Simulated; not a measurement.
# Te2K4O6, PBE: a self-consistent calculation at fixed positions

Program: an electronic-structure code (development build), plane waves with its own PAW datasets. The cell is a known structure type with other elements put in, then strained and with its atoms displaced. It was generated, and needn't be a real material.

## Input

Lengths are in Å, energies in eV and positions fractional. Keys for the starting density, mixing and convergence are left out.

```yaml
crystal:
  lattice:
    - [0.067838, 6.328543, -0.071582]
    - [5.471953, -3.105437, 0.156]
    - [-0.160208, 0.082739, -7.339584]
  atoms:
    - { symbol: Te, position: [0.327028, 0.68321, 0.64667] }
    - { symbol: Te, position: [0.665976, 0.321797, 0.340487] }
    - { symbol: K, position: [0.659871, 0.31529, 0.870534] }
    - { symbol: K, position: [0.325259, 0.672412, 0.117547] }
    - { symbol: O, position: [0.795923, 0.54896, 0.563197] }
    - { symbol: O, position: [0.229466, 0.471442, 0.454037] }
    - { symbol: K, position: [0.995908, 0.002987, 0.490368] }
    - { symbol: K, position: [0.002299, 0.998327, 0.006501] }
    - { symbol: O, position: [0.186731, 0.782892, 0.786555] }
    - { symbol: O, position: [0.368048, 0.181997, 0.227768] }
    - { symbol: O, position: [0.831938, 0.211274, 0.235536] }
    - { symbol: O, position: [0.621465, 0.821049, 0.774681] }
kpoints:
  mp_grid: { grid: [3, 3, 3], shift: [0.5, 0.0, 0.0] }
magnetization:
  spin_polarized: false
scf:
  occupations: { method: cold, width: 0.0268 }
  lower_state_search: "off"
hamiltonian:
  pseudopotentials: { kind: paw }
  xc: pbe
basis:
  ecutwfc: 420
```

## Result

- Free energy: -23509.0531 eV per cell, -1959.0878 eV per atom (its zero depends on the PAW datasets)
- Energy extrapolated to zero smearing: -23509.0528 eV per cell
- Valence electrons: 104
- k-points at the start of the run: 14
- Spin: not polarised

Electrons near each atom are the smooth valence density's integral over a sphere (radii in Å: Te 1.40, K 1.40, O 0.95). The spheres may overlap, only waves up to 11 Å⁻¹ are summed, and the values aren't ionic charges.

| Atom | Electrons |
|---|---|
| Te 1 | 15.70 |
| Te 2 | 15.26 |
| K 3 | 7.83 |
| K 4 | 7.82 |
| O 5 | 5.56 |
| O 6 | 5.70 |
| K 7 | 7.87 |
| K 8 | 7.87 |
| O 9 | 5.93 |
| O 10 | 5.70 |
| O 11 | 5.88 |
| O 12 | 5.66 |

Long-wave Fourier components of the smooth valence density, as the integral over the cell of the density times exp(-iG·r), in electrons:

| h k l | d, Å | Re | Im |
|---|---|---|---|
| 0 0 1 | 7.333 | -12.6 | -0.66 |
| 1 0 0 | 5.537 | -6.07 | -1.09 |
| 0 1 0 | 5.501 | -6.41 | 0.65 |
| 1 -1 0 | 5.432 | -13.4 | 0.16 |
| 0 1 -1 | 4.496 | 43.3 | 0.27 |
| 1 -1 1 | 4.455 | -6.39 | -3.01 |
| 1 0 -1 | 4.423 | -7.84 | 0.79 |
| 1 0 1 | 4.415 | 6.70 | -1.36 |
| 0 1 1 | 4.310 | -17.7 | -0.76 |
| 1 -1 -1 | 4.280 | 9.19 | 1.01 |
| 0 0 2 | 3.666 | -6.74 | 0.25 |
| 1 1 0 | 3.204 | 36.9 | 0.85 |
| 2 -1 0 | 3.163 | 32.5 | 1.56 |
| 1 -2 0 | 3.143 | 39.0 | 2.08 |

This state isn't known to be the ground state.
